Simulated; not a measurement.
# Te2Si2Sr, PBE0: a self-consistent calculation at fixed positions

Program: an electronic-structure code (development build), plane waves with its own PAW datasets. The cell is a known structure type with other elements put in, at an estimated volume. It was generated, and needn't be a real material.

## Input

Lengths are in Å, energies in eV and positions fractional. Keys for the starting density, mixing and convergence are left out.

```yaml
crystal:
  lattice:
    - [0.0, 4.751132, 0.0]
    - [4.751132, 0.0, 0.0]
    - [2.375566, 2.375566, -5.561188]
  atoms:
    - { symbol: Te, position: [0.75, 0.25, 0.5] }
    - { symbol: Te, position: [0.25, 0.75, 0.5] }
    - { symbol: Si, position: [0.375, 0.375, 0.25] }
    - { symbol: Si, position: [0.625, 0.625, 0.75] }
    - { symbol: Sr, position: [0.0, 0.0, 0.0] }
kpoints:
  mp_grid: { grid: [3, 3, 2], shift: [0, 0, 0] }
magnetization:
  spin_polarized: false
scf:
  occupations: { method: gaussian, width: 0.0288 }
hamiltonian:
  pseudopotentials: { kind: paw }
  xc: pbe0
basis:
  ecutwfc: 420
```

## Result

The hybrid ran on the mesh above. Its free energy and density were then corrected to a 4×4×3 mesh, by adding the change that a PBE run showed between the two meshes.

- Free energy: -18785.3664 eV per cell, -3757.0733 eV per atom (its zero depends on the PAW datasets)
- Valence electrons: 50
- k-points at the start of the run: 8
- Spin: not polarised

Electrons near each atom are the smooth valence density's integral over a sphere (radii in Å: Te 1.40, Si 1.40, Sr 1.40). The spheres may overlap, only waves up to 11 Å⁻¹ are summed, and the values aren't ionic charges.

| Atom | Electrons |
|---|---|
| Te 1 | 14.21 |
| Te 2 | 14.21 |
| Si 3 | 3.15 |
| Si 4 | 3.15 |
| Sr 5 | 7.95 |

Long-wave Fourier components of the smooth valence density, as its integral over the cell times exp(-iG·r), in electrons:

| h k l | d, Å | Re | Im |
|---|---|---|---|
| 0 0 1 | 5.561 | -19.3 | 0.00 |
| 0 1 0 | 4.369 | 3.36 | 0.00 |
| 0 1 1 | 4.369 | 3.38 | 0.00 |
| 1 0 0 | 4.369 | 3.36 | 0.00 |
| 1 0 1 | 4.369 | 3.38 | 0.00 |
| 1 1 1 | 3.360 | -12.6 | 0.00 |
| 1 -1 0 | 3.360 | -12.6 | 0.00 |
| 0 1 2 | 2.923 | 5.76 | 0.00 |
| 0 1 -1 | 2.923 | 5.70 | 0.00 |
| 1 0 2 | 2.923 | 5.76 | 0.00 |
| 1 0 -1 | 2.923 | 5.70 | 0.00 |
| 1 1 0 | 2.876 | 22.4 | 0.00 |
| 1 1 2 | 2.876 | 22.3 | 0.00 |
| 1 -1 1 | 2.876 | 22.4 | 0.00 |

This state isn't known to be the ground state.
